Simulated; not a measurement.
# Se2Ti3Cl2O6, a composed functional: a self-consistent calculation at fixed positions

Program: an electronic-structure code (development build), plane waves with its own PAW datasets. The cell is a known structure type with other elements put in, at an estimated volume. It was generated, and needn't be a real material.

## Input

Lengths are in Å, energies in eV and positions fractional. Keys for the starting density, mixing and convergence are left out.

```yaml
crystal:
  lattice:
    - [4.56029784, 3.17336688, 0.0]
    - [4.56029784, -3.17336688, 0.0]
    - [2.6775854, 0.0, -7.26259165]
  atoms:
    - { symbol: Se, position: [0.84244, 0.84244, 0.73715] }
    - { symbol: Se, position: [0.15756, 0.15756, 0.26285] }
    - { symbol: Ti, position: [0.0, 0.0, 0.0] }
    - { symbol: Ti, position: [0.43034, 0.43034, 0.82039] }
    - { symbol: Ti, position: [0.56966, 0.56966, 0.17961] }
    - { symbol: Cl, position: [0.28908, 0.28908, 0.62983] }
    - { symbol: Cl, position: [0.71092, 0.71092, 0.37017] }
    - { symbol: O, position: [0.72895, 0.11095, 0.8494] }
    - { symbol: O, position: [0.88905, 0.27105, 0.1506] }
    - { symbol: O, position: [0.27105, 0.88905, 0.1506] }
    - { symbol: O, position: [0.11095, 0.72895, 0.8494] }
    - { symbol: O, position: [0.3508, 0.3508, 0.1343] }
    - { symbol: O, position: [0.6492, 0.6492, 0.8657] }
kpoints:
  mp_grid: { grid: [4, 4, 3], shift: [0.5, 0.5, 0.5] }
magnetization:
  spin_polarized: false
scf:
  occupations: { method: fermi_dirac }
  lower_state_search: "off"
hamiltonian:
  pseudopotentials: { kind: paw }
  xc:
    exchange: { pbe: { weight: 1.0, kappa: 1.139, mu: 0.2702 } }
    correlation: lda
basis:
  ecutwfc: 420
```

## Result

- Free energy: -24404.9165 eV per cell, -1877.3013 eV per atom (its zero depends on the PAW datasets)
- Energy extrapolated to zero smearing: -24404.6899 eV per cell
- Valence electrons: 118
- k-points at the start of the run: 16
- Spin: not polarised

Electrons near each atom are the smooth valence density's integral over a sphere (radii in Å: Se 1.40, Ti 1.40, Cl 1.28, O 0.95). The spheres may overlap, only waves up to 11 Å⁻¹ are summed, and the values aren't ionic charges.

| Atom | Electrons |
|---|---|
| Se 1 | 16.40 |
| Se 2 | 16.40 |
| Ti 3 | 11.39 |
| Ti 4 | 11.22 |
| Ti 5 | 11.22 |
| Cl 6 | 6.32 |
| Cl 7 | 6.32 |
| O 8 | 5.88 |
| O 9 | 5.88 |
| O 10 | 5.88 |
| O 11 | 5.88 |
| O 12 | 5.83 |
| O 13 | 5.83 |

Long-wave Fourier components of the smooth valence density, as its integral over the cell times exp(-iG·r), in electrons:

| h k l | d, Å | Re | Im |
|---|---|---|---|
| 0 0 1 | 7.263 | 30.0 | 0.00 |
| 0 1 0 | 5.098 | 4.67 | 0.00 |
| 1 0 0 | 5.098 | 4.67 | 0.00 |
| 0 1 1 | 4.647 | -14.1 | 0.00 |
| 1 0 1 | 4.647 | -14.1 | 0.00 |
| 1 1 1 | 4.414 | -20.9 | 0.00 |
| 1 1 0 | 4.279 | 9.51 | 0.00 |
| 0 1 -1 | 3.819 | 18.0 | 0.00 |
| 1 0 -1 | 3.819 | 18.0 | 0.00 |
| 0 0 2 | 3.631 | -33.3 | 0.00 |
| 1 1 2 | 3.411 | -0.27 | 0.00 |
| 0 1 2 | 3.296 | -6.63 | 0.00 |
| 1 0 2 | 3.296 | -6.63 | 0.00 |
| 1 1 -1 | 3.230 | 61.4 | 0.00 |

This state isn't known to be the ground state.
